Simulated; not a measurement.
# AgCr2Se4, r2SCAN: a self-consistent calculation at fixed positions

Program: an electronic-structure code (development build), plane waves with its own PAW datasets. The cell is a known structure type with other elements put in, at an estimated volume. It was generated, and needn't be a real material.

## Input

Lengths are in Å, energies in eV and positions fractional. Keys for the starting density, mixing and convergence are left out.

```yaml
crystal:
  lattice:
    - [0.0, 3.634122, 0.0]
    - [6.311896, 0.0, 0.0]
    - [-3.047488, 1.817061, -5.917732]
  atoms:
    - { symbol: Ag, position: [0.5, 0.5, 0.0] }
    - { symbol: Cr, position: [0.242, 0.7673, 0.516] }
    - { symbol: Cr, position: [0.758, 0.2327, 0.484] }
    - { symbol: Se, position: [0.87, 0.478, 0.26] }
    - { symbol: Se, position: [0.13, 0.522, 0.74] }
    - { symbol: Se, position: [0.381, 0.942, 0.238] }
    - { symbol: Se, position: [0.619, 0.058, 0.762] }
kpoints:
  mp_grid: { grid: [5, 3, 3], shift: [0.5, 0.5, 0.0] }
magnetization:
  spin_polarized: false
scf:
  occupations: { method: fermi_dirac, width: 0.0328 }
  lower_state_search: "off"
hamiltonian:
  pseudopotentials: { kind: paw }
  xc: r2scan
basis:
  ecutwfc: 500
```

## Result

- Free energy: -36281.2803 eV per cell, -5183.0400 eV per atom (its zero depends on the PAW datasets)
- Energy extrapolated to zero smearing: -36281.2586 eV per cell
- Valence electrons: 111
- k-points at the start of the run: 23
- Spin: not polarised

Electrons near each atom are the smooth valence density's integral over a sphere (radii in Å: Ag 1.40, Cr 1.40, Se 1.40). The spheres may overlap, only waves up to 11 Å⁻¹ are summed, and the values aren't ionic charges.

| Atom | Electrons |
|---|---|
| Ag 1 | 18.41 |
| Cr 2 | 13.21 |
| Cr 3 | 13.21 |
| Se 4 | 15.17 |
| Se 5 | 15.17 |
| Se 6 | 15.10 |
| Se 7 | 15.10 |

Long-wave Fourier components of the smooth valence density, as its integral over the cell times exp(-iG·r), in electrons:

| h k l | d, Å | Re | Im |
|---|---|---|---|
| 0 0 1 | 5.918 | -7.38 | 0.00 |
| 0 1 0 | 5.612 | -15.5 | 0.00 |
| 0 1 -1 | 5.527 | -19.1 | 0.00 |
| 1 0 0 | 3.474 | -13.9 | 0.00 |
| 1 0 1 | 3.474 | -13.9 | 0.00 |
| 0 1 1 | 3.373 | -9.56 | 0.00 |
| 0 1 -2 | 3.318 | -15.5 | 0.00 |
| 0 2 -1 | 3.155 | 11.0 | 0.00 |
| 1 1 0 | 3.149 | 9.37 | 0.00 |
| 1 -1 1 | 3.149 | 9.37 | 0.00 |
| 0 0 2 | 2.959 | -12.2 | 0.00 |
| 0 2 0 | 2.806 | 30.2 | 0.00 |
| 1 1 1 | 2.791 | -40.9 | 0.00 |
| 1 -1 0 | 2.791 | -40.9 | 0.00 |

This state isn't known to be the ground state.
